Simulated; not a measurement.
# Li2Ti2Ni2O8, PBE +U: a self-consistent calculation at fixed positions

Program: an electronic-structure code (development build), plane waves with its own PAW datasets. The cell is a known structure type with other elements put in, at an estimated volume. It was generated, and needn't be a real material.

## Input

Lengths are in Å, energies in eV and positions fractional. Keys for the starting density, mixing and convergence are left out.

```yaml
crystal:
  lattice:
    - [2.82482949, 4.28419372, 0.0]
    - [2.82482949, -4.28419372, 0.0]
    - [0.0, 0.0, -6.23667858]
  atoms:
    - { symbol: Li, position: [0.6637, 0.3363, 0.75] }
    - { symbol: Li, position: [0.3363, 0.6637, 0.25] }
    - { symbol: Ti, position: [0.0, 0.0, 0.0], spin: 1.0 }
    - { symbol: Ti, position: [0.0, 0.0, 0.5], spin: 1.0 }
    - { symbol: Ni, position: [0.35663, 0.64337, 0.75], spin: 2.0 }
    - { symbol: Ni, position: [0.64337, 0.35663, 0.25], spin: 2.0 }
    - { symbol: O, position: [0.72025, 0.76075, 0.75] }
    - { symbol: O, position: [0.27975, 0.23925, 0.25] }
    - { symbol: O, position: [0.76075, 0.72025, 0.25] }
    - { symbol: O, position: [0.23925, 0.27975, 0.75] }
    - { symbol: O, position: [0.246, 0.754, 0.96772] }
    - { symbol: O, position: [0.754, 0.246, 0.46772] }
    - { symbol: O, position: [0.754, 0.246, 0.03228] }
    - { symbol: O, position: [0.246, 0.754, 0.53228] }
kpoints:
  mp_grid: { grid: [4, 4, 3], shift: [0.5, 0.5, 0.5] }
magnetization:
  spin_polarized: true
scf:
  occupations: { method: fermi_dirac }
hamiltonian:
  pseudopotentials: { kind: paw }
  xc: pbe
  hubbard:
    projectors: atomic
    sites:
      - { species: Ni, l: d, u_eff: 3.34 }
      - { species: Ti, l: d, u_eff: 4.94 }
basis:
  ecutwfc: 420
```

## Result

- Free energy: -21616.5947 eV per cell, -1544.0425 eV per atom (its zero depends on the PAW datasets)
- Energy extrapolated to zero smearing: -21616.5824 eV per cell
- Valence electrons: 114
- k-points at the start of the run: 12
- Spin: collinear
- Total spin moment of the cell: about 6.0 μB

Electrons near each atom are the smooth valence density's integral over a sphere (radii in Å: Li 1.40, Ti 1.40, Ni 1.38, O 0.95). The spheres may overlap, only waves up to 11 Å⁻¹ are summed, and the values aren't ionic charges. The spin moments are the program's own, from other spheres that don't overlap.

| Atom | Electrons | Spin moment, μB |
|---|---|---|
| Li 1 | 3.51 | 0.01 |
| Li 2 | 3.51 | 0.01 |
| Ti 3 | 10.79 | 0.27 |
| Ti 4 | 10.79 | 0.27 |
| Ni 5 | 20.15 | 1.57 |
| Ni 6 | 20.15 | 1.57 |
| O 7 | 5.76 | 0.10 |
| O 8 | 5.76 | 0.10 |
| O 9 | 5.76 | 0.10 |
| O 10 | 5.76 | 0.10 |
| O 11 | 5.75 | 0.21 |
| O 12 | 5.75 | 0.21 |
| O 13 | 5.75 | 0.21 |
| O 14 | 5.75 | 0.21 |

Long-wave Fourier components of the smooth valence density, as its integral over the cell times exp(-iG·r), in electrons:

| h k l | d, Å | Re | Im |
|---|---|---|---|
| 0 1 0 | 4.717 | -4.06 | 0.00 |
| 1 0 0 | 4.717 | -4.06 | 0.00 |
| 1 -1 0 | 4.284 | 7.67 | 0.00 |
| 0 1 1 | 3.762 | -23.5 | 0.00 |
| 0 1 -1 | 3.762 | 23.5 | 0.00 |
| 1 0 1 | 3.762 | 23.5 | 0.00 |
| 1 0 -1 | 3.762 | -23.5 | 0.00 |
| 1 -1 1 | 3.531 | -28.9 | 0.00 |
| 1 -1 -1 | 3.531 | 28.9 | 0.00 |
| 0 0 2 | 3.118 | -17.8 | 0.00 |
| 1 1 0 | 2.825 | 43.1 | 0.00 |
| 0 1 2 | 2.601 | 31.2 | 0.00 |
| 0 1 -2 | 2.601 | 31.2 | 0.00 |
| 1 0 2 | 2.601 | 31.2 | 0.00 |

This state isn't known to be the ground state.
